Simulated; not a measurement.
# Si4Rh4La3, r2SCAN: a self-consistent calculation at fixed positions

Program: an electronic-structure code (development build), plane waves with its own PAW datasets. The cell is a known structure type with other elements put in, at an estimated volume. It was generated, and needn't be a real material.

## Input

Lengths are in Å, energies in eV and positions fractional. Keys for the starting density, mixing and convergence are left out.

```yaml
crystal:
  lattice:
    - [-3.75409233, 3.75409233, 3.75409233]
    - [3.75409233, -3.75409233, 3.75409233]
    - [3.75409233, 3.75409233, -3.75409233]
  atoms:
    - { symbol: Si, position: [0.6312, 0.6312, 0.6312] }
    - { symbol: Si, position: [0.3688, 0.0, 0.0] }
    - { symbol: Si, position: [0.0, 0.0, 0.3688] }
    - { symbol: Si, position: [0.0, 0.3688, 0.0] }
    - { symbol: Rh, position: [0.27562, 0.27562, 0.27562] }
    - { symbol: Rh, position: [0.72438, 0.0, 0.0] }
    - { symbol: Rh, position: [0.0, 0.0, 0.72438] }
    - { symbol: Rh, position: [0.0, 0.72438, 0.0] }
    - { symbol: La, position: [0.0, 0.5, 0.5] }
    - { symbol: La, position: [0.5, 0.0, 0.5] }
    - { symbol: La, position: [0.5, 0.5, 0.0] }
kpoints:
  mp_grid: { grid: [4, 4, 4], shift: [0.5, 0.5, 0.5] }
magnetization:
  spin_polarized: false
scf:
  occupations: { method: fermi_dirac }
  lower_state_search: "off"
hamiltonian:
  pseudopotentials: { kind: paw }
  xc: r2scan
basis:
  ecutwfc: 500
```

## Result

- Free energy: -47022.3714 eV per cell, -4274.7610 eV per atom (its zero depends on the PAW datasets)
- Energy extrapolated to zero smearing: -47022.2409 eV per cell
- Valence electrons: 117
- k-points at the start of the run: 6
- Spin: not polarised

Electrons near each atom are the smooth valence density's integral over a sphere (radii in Å: Si 1.40, Rh 1.40, La 1.40). The spheres may overlap, only waves up to 11 Å⁻¹ are summed, and the values aren't ionic charges.

| Atom | Electrons |
|---|---|
| Si 1 | 3.72 |
| Si 2 | 3.72 |
| Si 3 | 3.72 |
| Si 4 | 3.72 |
| Rh 5 | 16.57 |
| Rh 6 | 16.57 |
| Rh 7 | 16.57 |
| Rh 8 | 16.57 |
| La 9 | 8.27 |
| La 10 | 8.27 |
| La 11 | 8.27 |

Long-wave Fourier components of the smooth valence density, as its integral over the cell times exp(-iG·r), in electrons:

| h k l | d, Å | Re | Im |
|---|---|---|---|
| 0 0 1 | 5.309 | 18.6 | 0.00 |
| 0 1 0 | 5.309 | 18.6 | 0.00 |
| 0 1 -1 | 5.309 | 18.6 | 0.00 |
| 1 0 0 | 5.309 | 18.6 | 0.00 |
| 1 0 -1 | 5.309 | 18.6 | 0.00 |
| 1 -1 0 | 5.309 | 18.6 | 0.00 |
| 1 1 -1 | 3.754 | 3.36 | 0.00 |
| 1 -1 1 | 3.754 | 3.36 | 0.00 |
| 1 -1 -1 | 3.754 | 3.36 | 0.00 |
| 0 1 1 | 3.065 | -7.77 | 22.3 |
| 0 1 -2 | 3.065 | -7.77 | 22.3 |
| 0 2 -1 | 3.065 | -7.77 | -22.3 |
| 1 0 1 | 3.065 | -7.77 | 22.3 |
| 1 0 -2 | 3.065 | -7.77 | 22.3 |

This state isn't known to be the ground state.
